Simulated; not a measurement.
# TaSe2Pb, PBE0: a self-consistent calculation at fixed positions

Program: an electronic-structure code (development build), plane waves with its own PAW datasets. The cell matches entry 1537921 of the Crystallography Open Database, at 0.980 times its volume per atom.

## Input

Lengths are in Å, energies in eV and positions fractional. Keys for the starting density, mixing and convergence are left out.

```yaml
crystal:
  lattice:
    - [3.417144, 0.0, 0.0]
    - [-1.708572, 2.959336, 0.0]
    - [0.0, 0.0, 9.287877]
  atoms:
    - { symbol: Ta, position: [0.3333, 0.6667, 0.5] }
    - { symbol: Se, position: [0.0, 0.0, 0.31] }
    - { symbol: Se, position: [0.0, 0.0, 0.69] }
    - { symbol: Pb, position: [0.0, 0.0, 0.0] }
kpoints:
  mp_grid: { grid: [4, 4, 1], shift: [0, 0, 0] }
magnetization:
  spin_polarized: false
scf:
  occupations: { method: methfessel_paxton, width: 0.2416 }
hamiltonian:
  pseudopotentials: { kind: paw }
  xc: pbe0
basis:
  ecutwfc: 420
```

## Result

The hybrid ran on the mesh above. Its free energy and density were then corrected to a 6×6×2 mesh, by adding the change that a PBE run showed between the two meshes.

- Free energy: -32781.1071 eV per cell, -8195.2768 eV per atom (its zero depends on the PAW datasets)
- Valence electrons: 59
- k-points at the start of the run: 7
- Spin: not polarised

Electrons near each atom are the smooth valence density's integral over a sphere (radii in Å: Ta 1.40, Se 1.40, Pb 1.40). The spheres may overlap, only waves up to 11 Å⁻¹ are summed, and the values aren't ionic charges.

| Atom | Electrons |
|---|---|
| Ta 1 | 11.10 |
| Se 2 | 15.17 |
| Se 3 | 15.17 |
| Pb 4 | 11.97 |

Long-wave Fourier components of the smooth valence density, as its integral over the cell times exp(-iG·r), in electrons:

| h k l | d, Å | Re | Im |
|---|---|---|---|
| 0 0 1 | 9.288 | -10.3 | 0.00 |
| 0 0 2 | 4.644 | 0.31 | 0.00 |
| 0 0 3 | 3.096 | 21.3 | 0.00 |
| 0 1 0 | 2.959 | 25.7 | 5.50 |
| 1 0 0 | 2.959 | 25.7 | -5.50 |
| 1 -1 0 | 2.959 | 25.7 | 5.50 |
| 0 1 1 | 2.820 | 2.27 | -5.15 |
| 0 1 -1 | 2.820 | 2.27 | -5.15 |
| 1 0 1 | 2.820 | 2.27 | 5.15 |
| 1 0 -1 | 2.820 | 2.27 | 5.15 |
| 1 -1 1 | 2.820 | 2.28 | -5.14 |
| 1 -1 -1 | 2.820 | 2.28 | -5.14 |
| 0 1 2 | 2.496 | -10.4 | 4.30 |
| 0 1 -2 | 2.496 | -10.4 | 4.30 |

This state isn't known to be the ground state.
